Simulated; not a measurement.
# Pt3BPr, a composed functional: a self-consistent calculation at fixed positions

Program: an electronic-structure code (development build), plane waves with its own PAW datasets. The cell matches entry 1511302 of the Crystallography Open Database, at 1.007 times its volume per atom.

## Input

Lengths are in Å, energies in eV and positions fractional. Keys for the starting density, mixing and convergence are left out.

```yaml
crystal:
  lattice:
    - [4.00435492, 0.0, 0.0]
    - [0.0, 4.00435492, 0.0]
    - [0.0, 0.0, 5.07285112]
  atoms:
    - { symbol: Pt, position: [0.0, 0.5, 0.5] }
    - { symbol: Pt, position: [0.5, 0.0, 0.5] }
    - { symbol: B, position: [0.5, 0.5, 0.665] }
    - { symbol: Pr, position: [0.0, 0.0, 0.0] }
    - { symbol: Pt, position: [0.5, 0.5, 0.1076] }
kpoints:
  mp_grid: { grid: [5, 5, 4], shift: [0.5, 0.5, 0.5] }
magnetization:
  spin_polarized: false
scf:
  occupations: { method: fermi_dirac }
  lower_state_search: "off"
hamiltonian:
  pseudopotentials: { kind: paw }
  xc:
    exchange: { pbe: { weight: 1.0, kappa: 1.293, mu: 0.2163 } }
    correlation: pbesol
basis:
  ecutwfc: 420
```

## Result

- Free energy: -44741.9195 eV per cell, -8948.3839 eV per atom (its zero depends on the PAW datasets)
- Energy extrapolated to zero smearing: -44741.6954 eV per cell
- Valence electrons: 70
- k-points at the start of the run: 12
- Spin: not polarised

Electrons near each atom are the smooth valence density's integral over a sphere (radii in Å: Pt 1.40, B 1.15, Pr 1.40). The spheres may overlap, only waves up to 11 Å⁻¹ are summed, and the values aren't ionic charges.

| Atom | Electrons |
|---|---|
| Pt 1 | 17.19 |
| Pt 2 | 17.19 |
| B 3 | 3.07 |
| Pr 4 | 10.51 |
| Pt 5 | 17.20 |

Long-wave Fourier components of the smooth valence density, as its integral over the cell times exp(-iG·r), in electrons:

| h k l | d, Å | Re | Im |
|---|---|---|---|
| 0 0 1 | 5.073 | -9.95 | -7.36 |
| 0 1 0 | 4.004 | -7.49 | 0.00 |
| 1 0 0 | 4.004 | -7.49 | 0.00 |
| 0 1 1 | 3.143 | -2.24 | 5.79 |
| 0 1 -1 | 3.143 | -2.24 | -5.79 |
| 1 0 1 | 3.143 | -2.24 | 5.79 |
| 1 0 -1 | 3.143 | -2.24 | -5.79 |
| 1 1 0 | 2.832 | -3.92 | 0.00 |
| 1 -1 0 | 2.832 | -3.92 | 0.00 |
| 0 0 2 | 2.536 | 23.9 | -9.79 |
| 1 1 1 | 2.472 | 28.0 | -4.69 |
| 1 1 -1 | 2.472 | 28.0 | 4.69 |
| 1 -1 1 | 2.472 | 28.0 | -4.69 |
| 1 -1 -1 | 2.472 | 28.0 | 4.69 |

This state isn't known to be the ground state.
